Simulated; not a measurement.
# Ni2CeCl6, PBE: a self-consistent calculation at fixed positions

Program: an electronic-structure code (development build), plane waves with its own PAW datasets. The cell is disordered. It was generated, and needn't be a real material.

## Input

Lengths are in Å, energies in eV and positions fractional. Keys for the starting density, mixing and convergence are left out.

```yaml
crystal:
  lattice:
    - [6.231816, 0.966909, 0.38318]
    - [0.160327, 7.555295, -0.689403]
    - [-0.864305, 0.205665, 6.259961]
  atoms:
    - { symbol: Ni, position: [0.288118, 0.869074, 0.461767] }
    - { symbol: Ni, position: [0.185437, 0.648812, 0.856618] }
    - { symbol: Ce, position: [0.199048, 0.153397, 0.978229] }
    - { symbol: Cl, position: [0.40611, 0.463884, 0.380119] }
    - { symbol: Cl, position: [0.998068, 0.356156, 0.481482] }
    - { symbol: Cl, position: [0.663913, 0.64059, 0.768542] }
    - { symbol: Cl, position: [0.728728, 0.028892, 0.267589] }
    - { symbol: Cl, position: [0.862864, 0.644396, 0.20003] }
    - { symbol: Cl, position: [0.658282, 0.220312, 0.679707] }
kpoints:
  mp_grid: { grid: [3, 3, 3], shift: [0.5, 0.0, 0.0] }
magnetization:
  spin_polarized: false
scf:
  occupations: { method: fermi_dirac }
  lower_state_search: "off"
hamiltonian:
  pseudopotentials: { kind: paw }
  xc: pbe
basis:
  ecutwfc: 420
```

## Result

- Free energy: -24727.3165 eV per cell, -2747.4796 eV per atom (its zero depends on the PAW datasets)
- Energy extrapolated to zero smearing: -24726.7901 eV per cell
- Valence electrons: 90
- k-points at the start of the run: 14
- Spin: not polarised

Electrons near each atom are the smooth valence density's integral over a sphere (radii in Å: Ni 1.38, Ce 1.40, Cl 1.28). The spheres may overlap, only waves up to 11 Å⁻¹ are summed, and the values aren't ionic charges.

| Atom | Electrons |
|---|---|
| Ni 1 | 16.71 |
| Ni 2 | 16.70 |
| Ce 3 | 9.03 |
| Cl 4 | 6.01 |
| Cl 5 | 6.00 |
| Cl 6 | 5.98 |
| Cl 7 | 6.02 |
| Cl 8 | 5.97 |
| Cl 9 | 6.03 |

Long-wave Fourier components of the smooth valence density, as its integral over the cell times exp(-iG·r), in electrons:

| h k l | d, Å | Re | Im |
|---|---|---|---|
| 0 1 0 | 7.472 | -3.63 | 14.3 |
| 0 0 1 | 6.300 | -8.11 | 5.17 |
| 1 0 0 | 6.217 | 3.02 | -22.1 |
| 1 1 0 | 5.219 | 9.49 | -1.71 |
| 0 1 -1 | 4.938 | -3.26 | 9.65 |
| 0 1 1 | 4.703 | -11.3 | -10.0 |
| 1 0 -1 | 4.566 | 2.55 | -0.13 |
| 1 -1 0 | 4.434 | -20.4 | -2.99 |
| 1 0 1 | 4.297 | 16.3 | 1.29 |
| 1 1 -1 | 4.199 | -6.19 | 6.43 |
| 1 1 1 | 3.860 | -13.7 | 21.2 |
| 0 2 0 | 3.736 | -6.56 | -10.7 |
| 1 -1 -1 | 3.650 | 11.9 | 10.3 |
| 1 -1 1 | 3.603 | 11.0 | -7.01 |

This state isn't known to be the ground state.
